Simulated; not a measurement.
# O6Se2Ag6N, a composed functional: a self-consistent calculation at fixed positions

Program: an electronic-structure code (development build), plane waves with its own PAW datasets. The cell is a crystal's, with a point defect. It was generated, and needn't be a real material.

## Input

Lengths are in Å, energies in eV and positions fractional. Keys for the starting density, mixing and convergence are left out.

```yaml
crystal:
  lattice:
    - [4.182365, 2.332758, 3.867047]
    - [-4.230995, 2.550452, 3.781041]
    - [0.164214, -4.903546, 3.837149]
  atoms:
    - { symbol: O, position: [0.205034, 0.138566, 0.840089] }
    - { symbol: O, position: [0.852543, 0.183616, 0.134637] }
    - { symbol: O, position: [0.140113, 0.842403, 0.181725] }
    - { symbol: O, position: [0.354562, 0.636783, 0.673851] }
    - { symbol: O, position: [0.625354, 0.697771, 0.358093] }
    - { symbol: O, position: [0.691981, 0.362755, 0.63008] }
    - { symbol: Se, position: [0.008026, 0.994073, 0.018382] }
    - { symbol: Se, position: [0.498865, 0.48066, 0.516117] }
    - { symbol: Ag, position: [0.982497, 0.825867, 0.529402] }
    - { symbol: Ag, position: [0.522567, 0.974397, 0.830837] }
    - { symbol: Ag, position: [0.834778, 0.505144, 0.998324] }
    - { symbol: Ag, position: [0.024362, 0.348802, 0.493136] }
    - { symbol: Ag, position: [0.326212, 0.493127, 0.012208] }
    - { symbol: Ag, position: [0.497037, 0.023153, 0.331798] }
    - { symbol: "N", position: [0.353674, 0.351198, 0.353613] }
kpoints:
  mp_grid: { grid: [3, 3, 3], shift: [0.5, 0.0, 0.0] }
magnetization:
  spin_polarized: false
scf:
  occupations: { method: fermi_dirac }
  lower_state_search: "off"
hamiltonian:
  pseudopotentials: { kind: paw }
  xc: { exchange: r2scan, correlation: pbesol }
total_charge: -1
basis:
  ecutwfc: 500
```

## Result

- Free energy: -60422.2437 eV per cell, -4028.1496 eV per atom (its zero depends on the PAW datasets)
- Energy extrapolated to zero smearing: -60422.2376 eV per cell
- Valence electrons: 188
- k-points at the start of the run: 14
- Spin: not polarised

Electrons near each atom are the smooth valence density's integral over a sphere (radii in Å: O 0.95, Se 1.40, Ag 1.40, N 1.02). The spheres may overlap, only waves up to 11 Å⁻¹ are summed, and the values aren't ionic charges.

| Atom | Electrons |
|---|---|
| O 1 | 5.69 |
| O 2 | 5.91 |
| O 3 | 5.89 |
| O 4 | 5.97 |
| O 5 | 5.71 |
| O 6 | 5.95 |
| Se 7 | 17.30 |
| Se 8 | 18.36 |
| Ag 9 | 17.91 |
| Ag 10 | 17.98 |
| Ag 11 | 17.95 |
| Ag 12 | 18.11 |
| Ag 13 | 17.96 |
| Ag 14 | 18.08 |
| N 15 | 5.13 |

Long-wave Fourier components of the smooth valence density, as its integral over the cell times exp(-iG·r), in electrons:

| h k l | d, Å | Re | Im |
|---|---|---|---|
| 0 1 0 | 6.202 | -5.19 | -2.81 |
| 0 0 1 | 6.191 | -3.48 | -2.33 |
| 1 0 0 | 6.104 | -2.99 | -3.93 |
| 1 0 1 | 4.593 | 7.04 | -5.58 |
| 1 1 0 | 4.516 | 1.47 | 0.44 |
| 0 1 1 | 4.439 | 4.49 | -3.96 |
| 0 1 -1 | 4.326 | 9.95 | 2.99 |
| 1 -1 0 | 4.202 | 3.42 | 0.49 |
| 1 0 -1 | 4.136 | 6.49 | 0.85 |
| 1 1 1 | 3.828 | 7.54 | -5.65 |
| 1 -1 1 | 3.568 | -4.24 | 0.70 |
| 1 1 -1 | 3.492 | 0.41 | -6.09 |
| 1 -1 -1 | 3.392 | -2.59 | 2.21 |
| 0 2 0 | 3.101 | 48.4 | 23.8 |

This state isn't known to be the ground state.
